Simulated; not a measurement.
# Cd4, r2SCAN: a self-consistent calculation at fixed positions

Program: an electronic-structure code (development build), plane waves with its own PAW datasets. The cell is disordered. It was generated, and needn't be a real material.

## Input

Lengths are in Å, energies in eV and positions fractional. Keys for the starting density, mixing and convergence are left out.

```yaml
crystal:
  lattice:
    - [4.814335, -0.422176, -0.063673]
    - [-0.359333, 4.786362, 0.640732]
    - [-0.050787, -0.796065, 3.838978]
  atoms:
    - { symbol: Cd, position: [0.524161, 0.71142, 0.935965] }
    - { symbol: Cd, position: [0.545817, 0.194289, 0.411065] }
    - { symbol: Cd, position: [0.067434, 0.030297, 0.82611] }
    - { symbol: Cd, position: [0.100306, 0.521784, 0.415547] }
kpoints:
  mp_grid: { grid: [4, 4, 5], shift: [0.5, 0.5, 0.5] }
magnetization:
  spin_polarized: false
scf:
  occupations: { method: cold, width: 0.0236 }
  lower_state_search: "off"
hamiltonian:
  pseudopotentials: { kind: paw }
  xc: r2scan
basis:
  ecutwfc: 500
```

## Result

- Free energy: -33072.3319 eV per cell, -8268.0830 eV per atom (its zero depends on the PAW datasets)
- Energy extrapolated to zero smearing: -33072.3319 eV per cell
- Valence electrons: 80
- k-points at the start of the run: 40
- Spin: not polarised

Electrons near each atom are the smooth valence density's integral over a sphere (radii in Å: Cd 1.40). The spheres may overlap, only waves up to 11 Å⁻¹ are summed, and the values aren't ionic charges.

| Atom | Electrons |
|---|---|
| Cd 1 | 18.77 |
| Cd 2 | 18.76 |
| Cd 3 | 18.76 |
| Cd 4 | 18.78 |

Long-wave Fourier components of the smooth valence density, as its integral over the cell times exp(-iG·r), in electrons:

| h k l | d, Å | Re | Im |
|---|---|---|---|
| 1 0 0 | 4.769 | -3.82 | -9.48 |
| 0 1 0 | 4.766 | 1.59 | -0.36 |
| 0 0 1 | 3.910 | -5.16 | 3.80 |
| 1 -1 0 | 3.684 | -1.82 | 5.50 |
| 0 1 -1 | 3.137 | 19.9 | 5.39 |
| 1 1 0 | 3.126 | 1.74 | 1.67 |
| 1 0 -1 | 3.054 | -7.25 | -4.17 |
| 1 0 1 | 2.995 | -2.91 | 9.96 |
| 0 1 1 | 2.921 | 2.03 | 34.1 |
| 1 -1 1 | 2.738 | 21.7 | 35.1 |
| 1 -1 -1 | 2.629 | 29.3 | -9.24 |
| 1 1 -1 | 2.517 | -7.61 | -44.3 |
| 2 0 0 | 2.384 | 30.8 | -28.4 |
| 0 2 0 | 2.383 | 2.68 | -19.5 |

This state isn't known to be the ground state.
